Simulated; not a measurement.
# CsCdBr3, r2SCAN: a self-consistent calculation at fixed positions

Program: an electronic-structure code (development build), plane waves with its own PAW datasets. The cell is a known structure type with other elements put in, then strained and with its atoms displaced. It was generated, and needn't be a real material.

## Input

Lengths are in Å, energies in eV and positions fractional. Keys for the starting density, mixing and convergence are left out.

```yaml
crystal:
  lattice:
    - [5.253247, -0.005041, 0.086763]
    - [-0.005041, 5.244782, 0.029402]
    - [0.086763, 0.029402, 5.229752]
  atoms:
    - { symbol: Cs, position: [0.020854, 0.014145, 0.961341] }
    - { symbol: Cd, position: [0.487938, 0.493491, 0.475464] }
    - { symbol: Br, position: [0.015113, 0.524162, 0.475626] }
    - { symbol: Br, position: [0.494587, 0.991049, 0.495713] }
    - { symbol: Br, position: [0.488568, 0.48912, 0.027434] }
kpoints:
  mp_grid: { grid: [4, 4, 4], shift: [0.5, 0.5, 0.0] }
magnetization:
  spin_polarized: false
scf:
  occupations: { method: cold, width: 0.0667 }
  lower_state_search: "off"
hamiltonian:
  pseudopotentials: { kind: paw }
  xc: r2scan
basis:
  ecutwfc: 500
```

## Result

- Free energy: -22338.9457 eV per cell, -4467.7891 eV per atom (its zero depends on the PAW datasets)
- Energy extrapolated to zero smearing: -22338.9457 eV per cell
- Valence electrons: 50
- k-points at the start of the run: 32
- Spin: not polarised

Electrons near each atom are the smooth valence density's integral over a sphere (radii in Å: Cs 1.40, Cd 1.40, Br 1.40). The spheres may overlap, only waves up to 11 Å⁻¹ are summed, and the values aren't ionic charges.

| Atom | Electrons |
|---|---|
| Cs 1 | 6.70 |
| Cd 2 | 18.88 |
| Br 3 | 6.23 |
| Br 4 | 6.22 |
| Br 5 | 6.29 |

Long-wave Fourier components of the smooth valence density, as the integral over the cell of the density times exp(-iG·r), in electrons:

| h k l | d, Å | Re | Im |
|---|---|---|---|
| 1 0 0 | 5.251 | -16.4 | -3.15 |
| 0 1 0 | 5.245 | -16.4 | -0.49 |
| 0 0 1 | 5.227 | -16.4 | -3.06 |
| 1 0 1 | 3.768 | 15.0 | 4.40 |
| 0 1 1 | 3.723 | 15.0 | 3.69 |
| 1 -1 0 | 3.715 | 15.3 | 0.23 |
| 1 1 0 | 3.707 | 15.2 | 2.01 |
| 0 1 -1 | 3.682 | 14.9 | -5.32 |
| 1 0 -1 | 3.645 | 15.1 | -2.65 |
| 1 1 1 | 3.069 | -0.96 | -3.64 |
| 1 -1 1 | 3.050 | -1.44 | -1.85 |
| 1 -1 -1 | 3.006 | -1.82 | 0.86 |
| 1 1 -1 | 2.980 | -2.53 | -0.84 |
| 2 0 0 | 2.626 | 20.6 | 1.34 |

This state isn't known to be the ground state.
